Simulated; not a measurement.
# Ca4As4Ni2, PBE: a self-consistent calculation at fixed positions

Program: an electronic-structure code (development build), plane waves with its own PAW datasets. The cell is a known structure type with other elements put in, then strained and with its atoms displaced. It was generated, and needn't be a real material.

## Input

Lengths are in Å, energies in eV and positions fractional. Keys for the starting density, mixing and convergence are left out.

```yaml
crystal:
  lattice:
    - [-0.149166, 0.009759, 6.052856]
    - [5.961225, -3.100075, 2.868516]
    - [6.056644, 2.995371, -3.174078]
  atoms:
    - { symbol: Ca, position: [0.295129, 0.061181, 0.673651] }
    - { symbol: Ca, position: [0.696565, 0.941485, 0.349282] }
    - { symbol: Ca, position: [0.19157, 0.679688, 0.055677] }
    - { symbol: Ca, position: [0.788304, 0.358287, 0.94399] }
    - { symbol: As, position: [0.306142, 0.817099, 0.418644] }
    - { symbol: As, position: [0.68928, 0.19337, 0.604252] }
    - { symbol: As, position: [0.207816, 0.410523, 0.811535] }
    - { symbol: As, position: [0.782494, 0.596653, 0.161965] }
    - { symbol: Ni, position: [0.260085, 0.481382, 0.507614] }
    - { symbol: Ni, position: [0.733082, 0.511942, 0.487586] }
kpoints:
  mp_grid: { grid: [4, 4, 4], shift: [0.5, 0.0, 0.0] }
magnetization:
  spin_polarized: false
scf:
  occupations: { method: fermi_dirac }
  lower_state_search: "off"
hamiltonian:
  pseudopotentials: { kind: paw }
  xc: pbe
basis:
  ecutwfc: 420
```

## Result

- Free energy: -38379.7658 eV per cell, -3837.9766 eV per atom (its zero depends on the PAW datasets)
- Energy extrapolated to zero smearing: -38379.6457 eV per cell
- Valence electrons: 136
- k-points at the start of the run: 32
- Spin: not polarised

Electrons near each atom are the smooth valence density's integral over a sphere (radii in Å: Ca 1.40, As 1.40, Ni 1.38). The spheres may overlap, only waves up to 11 Å⁻¹ are summed, and the values aren't ionic charges.

| Atom | Electrons |
|---|---|
| Ca 1 | 8.50 |
| Ca 2 | 8.46 |
| Ca 3 | 8.49 |
| Ca 4 | 8.51 |
| As 5 | 14.17 |
| As 6 | 14.27 |
| As 7 | 14.19 |
| As 8 | 14.20 |
| Ni 9 | 17.93 |
| Ni 10 | 17.83 |

Long-wave Fourier components of the smooth valence density, as its integral over the cell times exp(-iG·r), in electrons:

| h k l | d, Å | Re | Im |
|---|---|---|---|
| 0 1 1 | 6.003 | 35.2 | 1.49 |
| 1 0 -1 | 5.513 | 1.38 | 2.55 |
| 0 1 0 | 5.480 | -38.2 | 0.40 |
| 0 0 1 | 5.404 | -36.0 | 2.70 |
| 1 1 0 | 5.295 | -0.22 | -1.33 |
| 1 0 0 | 4.302 | -5.87 | 0.17 |
| 1 1 -1 | 4.290 | 3.82 | -1.43 |
| 1 -1 -1 | 3.579 | 13.9 | -1.88 |
| 1 0 -2 | 3.530 | -18.1 | 2.08 |
| 1 2 0 | 3.453 | 21.7 | 0.92 |
| 1 1 1 | 3.420 | -20.3 | -1.30 |
| 1 -1 -2 | 3.417 | 4.31 | -3.27 |
| 0 2 1 | 3.374 | -27.1 | -3.27 |
| 0 1 2 | 3.320 | -30.4 | 5.26 |

This state isn't known to be the ground state.
